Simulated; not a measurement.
# P2Co2Nb8, a composed functional: a self-consistent calculation at fixed positions

Program: an electronic-structure code (development build), plane waves with its own PAW datasets. The cell is strained, with displaced atoms. It was generated, and needn't be a real material.

## Input

Lengths are in Å, energies in eV and positions fractional. Keys for the starting density, mixing and convergence are left out.

```yaml
crystal:
  lattice:
    - [6.110001, -0.03329, 0.006446]
    - [-0.03329, 6.18886, -0.012606]
    - [0.005264, -0.010294, 4.952641]
  atoms:
    - { symbol: P, position: [0.504067, 0.486904, 0.286499] }
    - { symbol: P, position: [0.464661, 0.479623, 0.752729] }
    - { symbol: Co, position: [0.00311, 0.998857, 0.236] }
    - { symbol: Co, position: [0.999223, 0.013537, 0.736433] }
    - { symbol: Nb, position: [0.143173, 0.659775, 0.985223] }
    - { symbol: Nb, position: [0.344292, 0.172096, 0.973894] }
    - { symbol: Nb, position: [0.821216, 0.34312, 0.01705] }
    - { symbol: Nb, position: [0.673698, 0.84313, 0.977436] }
    - { symbol: Nb, position: [0.175008, 0.332079, 0.538949] }
    - { symbol: Nb, position: [0.370316, 0.839417, 0.488067] }
    - { symbol: Nb, position: [0.82295, 0.660782, 0.505991] }
    - { symbol: Nb, position: [0.67555, 0.158979, 0.476316] }
kpoints:
  mp_grid: { grid: [3, 3, 4], shift: [0.0, 0.5, 0.5] }
magnetization:
  spin_polarized: false
scf:
  occupations: { method: fermi_dirac, width: 0.0456 }
  lower_state_search: "off"
hamiltonian:
  pseudopotentials: { kind: paw }
  xc: { exchange: rpw86, correlation: pbe }
total_charge: 1
basis:
  ecutwfc: 420
```

## Result

- Free energy: -48601.0833 eV per cell, -4050.0903 eV per atom (its zero depends on the PAW datasets)
- Energy extrapolated to zero smearing: -48601.0411 eV per cell
- Valence electrons: 147
- k-points at the start of the run: 18
- Spin: not polarised

Electrons near each atom are the smooth valence density's integral over a sphere (radii in Å: P 1.39, Co 1.39, Nb 1.40). The spheres may overlap, only waves up to 11 Å⁻¹ are summed, and the values aren't ionic charges.

| Atom | Electrons |
|---|---|
| P 1 | 5.30 |
| P 2 | 5.51 |
| Co 3 | 17.11 |
| Co 4 | 17.23 |
| Nb 5 | 11.34 |
| Nb 6 | 11.57 |
| Nb 7 | 11.44 |
| Nb 8 | 11.38 |
| Nb 9 | 11.67 |
| Nb 10 | 11.35 |
| Nb 11 | 11.41 |
| Nb 12 | 11.54 |

Long-wave Fourier components of the smooth valence density, as its integral over the cell times exp(-iG·r), in electrons:

| h k l | d, Å | Re | Im |
|---|---|---|---|
| 0 1 0 | 6.189 | 23.5 | -2.71 |
| 1 0 0 | 6.110 | 21.5 | 2.79 |
| 0 0 1 | 4.953 | -0.62 | 3.62 |
| 1 -1 0 | 4.372 | 17.3 | 1.15 |
| 1 1 0 | 4.324 | 12.8 | 1.14 |
| 0 1 -1 | 3.874 | -1.73 | 0.66 |
| 0 1 1 | 3.859 | 0.76 | -1.22 |
| 1 0 1 | 3.851 | 7.28 | 0.71 |
| 1 0 -1 | 3.843 | -1.04 | -1.01 |
| 1 -1 1 | 3.285 | -4.32 | 0.17 |
| 1 -1 -1 | 3.270 | 1.53 | -7.92 |
| 1 1 -1 | 3.260 | 1.20 | 8.88 |
| 1 1 1 | 3.255 | -0.76 | -1.87 |
| 0 2 0 | 3.094 | 4.14 | -0.75 |

This state isn't known to be the ground state.
